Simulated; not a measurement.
# Gd2Mn2SiGe, PBE: a self-consistent calculation at fixed positions

Program: an electronic-structure code (development build), plane waves with its own PAW datasets. The cell is a crystal's, with a point defect. It was generated, and needn't be a real material.

## Input

Lengths are in Å, energies in eV and positions fractional. Keys for the starting density, mixing and convergence are left out.

```yaml
crystal:
  lattice:
    - [4.005352, -0.001774, -0.003154]
    - [-0.001774, 4.010515, 0.006255]
    - [-0.005623, 0.011152, 7.15502]
  atoms:
    - { symbol: Gd, position: [0.186316, 0.280364, 0.714436] }
    - { symbol: Gd, position: [0.6582, 0.7083, 0.379555] }
    - { symbol: Mn, position: [0.788208, 0.217218, 0.002751] }
    - { symbol: Mn, position: [0.317354, 0.779225, 0.049031] }
    - { symbol: Si, position: [0.189201, 0.232622, 0.249298] }
    - { symbol: Ge, position: [0.759741, 0.773708, 0.807195] }
kpoints:
  mp_grid: { grid: [5, 5, 3], shift: [0.0, 0.5, 0.0] }
magnetization:
  spin_polarized: false
scf:
  occupations: { method: fermi_dirac }
  lower_state_search: "off"
hamiltonian:
  pseudopotentials: { kind: paw }
  xc: pbe
basis:
  ecutwfc: 420
```

## Result

- Free energy: -31380.0425 eV per cell, -5230.0071 eV per atom (its zero depends on the PAW datasets)
- Energy extrapolated to zero smearing: -31379.2124 eV per cell
- Valence electrons: 84
- k-points at the start of the run: 38
- Spin: not polarised

Electrons near each atom are the smooth valence density's integral over a sphere (radii in Å: Gd 1.40, Mn 1.40, Si 1.40, Ge 1.40). The spheres may overlap, only waves up to 11 Å⁻¹ are summed, and the values aren't ionic charges.

| Atom | Electrons |
|---|---|
| Gd 1 | 16.06 |
| Gd 2 | 15.94 |
| Mn 3 | 14.73 |
| Mn 4 | 14.59 |
| Si 5 | 3.48 |
| Ge 6 | 13.36 |

Long-wave Fourier components of the smooth valence density, as its integral over the cell times exp(-iG·r), in electrons:

| h k l | d, Å | Re | Im |
|---|---|---|---|
| 0 0 1 | 7.155 | 16.7 | 9.04 |
| 0 1 0 | 4.011 | 0.80 | 8.86 |
| 1 0 0 | 4.005 | -2.61 | 8.93 |
| 0 0 2 | 3.578 | 0.79 | 6.86 |
| 0 1 1 | 3.503 | 18.8 | -2.06 |
| 1 0 -1 | 3.497 | -0.99 | -10.4 |
| 0 1 -1 | 3.494 | -3.50 | -3.13 |
| 1 0 1 | 3.493 | 5.32 | 10.5 |
| 1 -1 0 | 2.835 | 9.25 | 16.5 |
| 1 1 0 | 2.833 | -8.17 | -14.1 |
| 0 1 2 | 2.674 | -9.92 | -0.75 |
| 1 0 -2 | 2.670 | 17.1 | 8.56 |
| 1 0 2 | 2.666 | -27.5 | 0.17 |
| 0 1 -2 | 2.666 | 17.6 | 3.01 |

This state isn't known to be the ground state.
